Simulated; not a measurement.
# Mo12P4, PBE: a self-consistent calculation at fixed positions

Program: an electronic-structure code (development build), plane waves with its own PAW datasets. The cell matches entry 4333614 of the Crystallography Open Database, at 1.015 times its volume per atom.

## Input

Lengths are in Å, energies in eV and positions fractional. Keys for the starting density, mixing and convergence are left out.

```yaml
crystal:
  lattice:
    - [0.0, 0.0, 4.848803]
    - [4.920813, -4.920813, 2.424402]
    - [4.920813, 4.920813, -2.424402]
  atoms:
    - { symbol: Mo, position: [0.35878, 0.0, 0.18512] }
    - { symbol: Mo, position: [0.64122, 0.18512, 0.0] }
    - { symbol: Mo, position: [0.17366, 0.0, 0.81488] }
    - { symbol: Mo, position: [0.82634, 0.81488, 0.0] }
    - { symbol: Mo, position: [0.56511, 0.0, 0.59748] }
    - { symbol: Mo, position: [0.43489, 0.59748, 0.0] }
    - { symbol: Mo, position: [0.96763, 1.0, 0.40252] }
    - { symbol: Mo, position: [0.03237, 0.40252, 0.0] }
    - { symbol: Mo, position: [0.5, 0.355, 0.355] }
    - { symbol: Mo, position: [0.145, 0.355, 0.645] }
    - { symbol: Mo, position: [0.5, 0.645, 0.645] }
    - { symbol: Mo, position: [0.855, 0.645, 0.355] }
    - { symbol: P, position: [0.0, 0.29134, 0.29134] }
    - { symbol: P, position: [0.70866, 0.29134, 0.70866] }
    - { symbol: P, position: [0.0, 0.70866, 0.70866] }
    - { symbol: P, position: [0.29134, 0.70866, 0.29134] }
kpoints:
  mp_grid: { grid: [4, 3, 3], shift: [0.5, 0.0, 0.0] }
magnetization:
  spin_polarized: false
scf:
  occupations: { method: fermi_dirac }
  lower_state_search: "off"
hamiltonian:
  pseudopotentials: { kind: paw }
  xc: pbe
basis:
  ecutwfc: 420
```

## Result

- Free energy: -62500.9855 eV per cell, -3906.3116 eV per atom (its zero depends on the PAW datasets)
- Energy extrapolated to zero smearing: -62500.7883 eV per cell
- Valence electrons: 188
- k-points at the start of the run: 12
- Spin: not polarised

Electrons near each atom are the smooth valence density's integral over a sphere (radii in Å: Mo 1.40, P 1.39). The spheres may overlap, only waves up to 11 Å⁻¹ are summed, and the values aren't ionic charges.

| Atom | Electrons |
|---|---|
| Mo 1 | 12.83 |
| Mo 2 | 12.83 |
| Mo 3 | 12.83 |
| Mo 4 | 12.83 |
| Mo 5 | 12.87 |
| Mo 6 | 12.87 |
| Mo 7 | 12.87 |
| Mo 8 | 12.87 |
| Mo 9 | 12.89 |
| Mo 10 | 12.89 |
| Mo 11 | 12.89 |
| Mo 12 | 12.89 |
| P 13 | 5.40 |
| P 14 | 5.40 |
| P 15 | 5.40 |
| P 16 | 5.40 |

Long-wave Fourier components of the smooth valence density, as its integral over the cell times exp(-iG·r), in electrons:

| h k l | d, Å | Re | Im |
|---|---|---|---|
| 0 0 1 | 6.959 | 4.54 | 0.00 |
| 0 1 0 | 6.959 | 4.54 | 0.00 |
| 0 1 1 | 4.921 | -1.14 | 0.00 |
| 0 1 -1 | 4.921 | -1.14 | 0.00 |
| 1 0 0 | 4.350 | -5.78 | 0.00 |
| 1 0 -1 | 4.350 | -5.78 | 0.00 |
| 1 1 0 | 4.350 | -5.78 | 0.00 |
| 1 1 -1 | 4.350 | -5.78 | 0.00 |
| 0 0 2 | 3.479 | 12.4 | 0.00 |
| 0 2 0 | 3.479 | 12.4 | 0.00 |
| 1 1 -2 | 3.259 | 7.79 | -1.50 |
| 1 0 1 | 3.259 | 7.79 | -1.50 |
| 1 0 -2 | 3.259 | 7.79 | -1.50 |
| 1 1 1 | 3.259 | 7.79 | -1.50 |

This state isn't known to be the ground state.
